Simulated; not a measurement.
# Gd2Co2SiC, PBE +U: a self-consistent calculation at fixed positions

Program: an electronic-structure code (development build), plane waves with its own PAW datasets. The cell is a known structure type with other elements put in, at an estimated volume. It was generated, and needn't be a real material.

## Input

Lengths are in Å, energies in eV and positions fractional. Keys for the starting density, mixing and convergence are left out.

```yaml
crystal:
  lattice:
    - [-1.97909702, 3.01920266, 4.44452596]
    - [3.95819404, 0.0, 0.0]
    - [1.97909702, 3.01920266, -4.44452596]
  atoms:
    - { symbol: Gd, position: [0.30991, 0.80991, 0.69009] }
    - { symbol: Gd, position: [0.69009, 0.19009, 0.30991] }
    - { symbol: Co, position: [0.7956, 0.5, 0.7956] }
    - { symbol: Co, position: [0.2044, 0.5, 0.2044] }
    - { symbol: Si, position: [0.0, 0.0, 0.0] }
    - { symbol: C, position: [0.5, 0.5, 0.5] }
kpoints:
  mp_grid: { grid: [4, 5, 4], shift: [0.0, 0.0, 0.0] }
magnetization:
  spin_polarized: true
scf:
  occupations: { method: tetrahedron }
hamiltonian:
  pseudopotentials: { kind: paw }
  xc: pbe
  hubbard:
    projectors: all-electron-ortho-atomic
    sites:
      - { species: Co, l: d, u: 7.24, j: 0.41 }
      - { species: Gd, l: f, u: 3.91, j: 0.96 }
basis:
  ecutwfc: 420
```

## Result

- Free energy: -29798.2860 eV per cell, -4966.3810 eV per atom (its zero depends on the PAW datasets)
- Valence electrons: 78
- k-points at the start of the run: 42 (the crystal's symmetry wasn't imposed)
- Spin: collinear
- Total spin moment of the cell: about 18.9 μB

Electrons near each atom are the smooth valence density's integral over a sphere (radii in Å: Gd 1.40, Co 1.39, Si 1.40, C 1.06). The spheres may overlap, only waves up to 11 Å⁻¹ are summed, and the values aren't ionic charges. The spin moments are the program's own, from other spheres that don't overlap.

| Atom | Electrons | Spin moment, μB |
|---|---|---|
| Gd 1 | 15.73 | 7.11 |
| Gd 2 | 15.73 | 7.11 |
| Co 3 | 17.17 | 1.59 |
| Co 4 | 17.17 | 1.59 |
| Si 5 | 3.56 | -0.09 |
| C 6 | 4.02 | -0.13 |

Long-wave Fourier components of the smooth valence density, as its integral over the cell times exp(-iG·r), in electrons:

| h k l | d, Å | Re | Im |
|---|---|---|---|
| 0 0 1 | 4.995 | -2.76 | 0.00 |
| 1 0 0 | 4.995 | -2.76 | 0.00 |
| 1 0 -1 | 4.444 | 15.2 | 0.00 |
| 0 1 0 | 3.616 | -19.7 | 0.02 |
| 1 -1 -1 | 3.616 | -19.7 | -0.02 |
| 0 1 1 | 3.310 | -25.9 | -0.01 |
| 1 -1 0 | 3.310 | -25.9 | 0.01 |
| 1 0 1 | 3.019 | 3.34 | 0.00 |
| 1 0 -2 | 2.660 | 22.0 | 0.00 |
| 2 0 -1 | 2.660 | 22.0 | 0.00 |
| 0 1 -1 | 2.655 | 9.58 | -0.02 |
| 1 1 0 | 2.655 | 9.58 | -0.02 |
| 1 -1 -2 | 2.655 | 9.58 | 0.02 |
| 2 -1 -1 | 2.655 | 9.58 | 0.02 |

This state isn't known to be the ground state.
